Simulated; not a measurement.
# PbRb2Cl6, PBE: a self-consistent calculation at fixed positions

Program: an electronic-structure code (development build), plane waves with its own PAW datasets. The cell is strained, with displaced atoms. It was generated, and needn't be a real material.

## Input

Lengths are in Å, energies in eV and positions fractional. Keys for the starting density, mixing and convergence are left out.

```yaml
crystal:
  lattice:
    - [-0.061775, 5.090986, 5.200328]
    - [4.839268, 0.066547, 5.072007]
    - [4.809203, 4.932599, 0.096612]
  atoms:
    - { symbol: Pb, position: [0.991758, 0.006534, 0.005729] }
    - { symbol: Rb, position: [0.259114, 0.244001, 0.249428] }
    - { symbol: Rb, position: [0.744568, 0.740399, 0.790682] }
    - { symbol: Cl, position: [0.76484, 0.251471, 0.245171] }
    - { symbol: Cl, position: [0.267791, 0.758907, 0.236579] }
    - { symbol: Cl, position: [0.272076, 0.745198, 0.720097] }
    - { symbol: Cl, position: [0.763527, 0.251831, 0.74879] }
    - { symbol: Cl, position: [0.224913, 0.239277, 0.782391] }
    - { symbol: Cl, position: [0.765538, 0.756592, 0.242386] }
kpoints:
  mp_grid: { grid: [3, 3, 3], shift: [0.5, 0.5, 0.0] }
magnetization:
  spin_polarized: false
scf:
  occupations: { method: fermi_dirac }
  lower_state_search: "off"
hamiltonian:
  pseudopotentials: { kind: paw }
  xc: pbe
basis:
  ecutwfc: 420
```

## Result

- Free energy: -24928.8287 eV per cell, -2769.8699 eV per atom (its zero depends on the PAW datasets)
- Energy extrapolated to zero smearing: -24928.8286 eV per cell
- Valence electrons: 74
- k-points at the start of the run: 14
- Spin: not polarised

Electrons near each atom are the smooth valence density's integral over a sphere (radii in Å: Pb 1.40, Rb 1.40, Cl 1.28). The spheres may overlap, only waves up to 11 Å⁻¹ are summed, and the values aren't ionic charges.

| Atom | Electrons |
|---|---|
| Pb 1 | 12.21 |
| Rb 2 | 7.45 |
| Rb 3 | 7.45 |
| Cl 4 | 6.29 |
| Cl 5 | 6.22 |
| Cl 6 | 6.18 |
| Cl 7 | 6.25 |
| Cl 8 | 6.28 |
| Cl 9 | 6.24 |

Long-wave Fourier components of the smooth valence density, as the integral over the cell of the density times exp(-iG·r), in electrons:

| h k l | d, Å | Re | Im |
|---|---|---|---|
| 1 0 0 | 5.872 | 11.8 | 0.57 |
| 1 1 1 | 5.773 | 10.1 | -0.23 |
| 0 1 0 | 5.679 | 11.7 | -0.41 |
| 0 0 1 | 5.631 | 14.0 | -0.76 |
| 1 1 0 | 5.084 | 8.87 | -3.49 |
| 1 0 1 | 4.974 | 8.79 | 1.93 |
| 0 1 1 | 4.854 | 8.68 | -1.70 |
| 2 1 1 | 3.637 | 10.3 | -0.09 |
| 1 0 -1 | 3.521 | 10.1 | 1.69 |
| 1 -1 0 | 3.507 | 9.80 | 1.98 |
| 1 2 1 | 3.501 | 9.78 | -1.89 |
| 0 1 -1 | 3.479 | 9.72 | 0.76 |
| 1 1 2 | 3.442 | 9.31 | -4.08 |
| 2 1 0 | 3.095 | 5.70 | 0.41 |

This state isn't known to be the ground state.
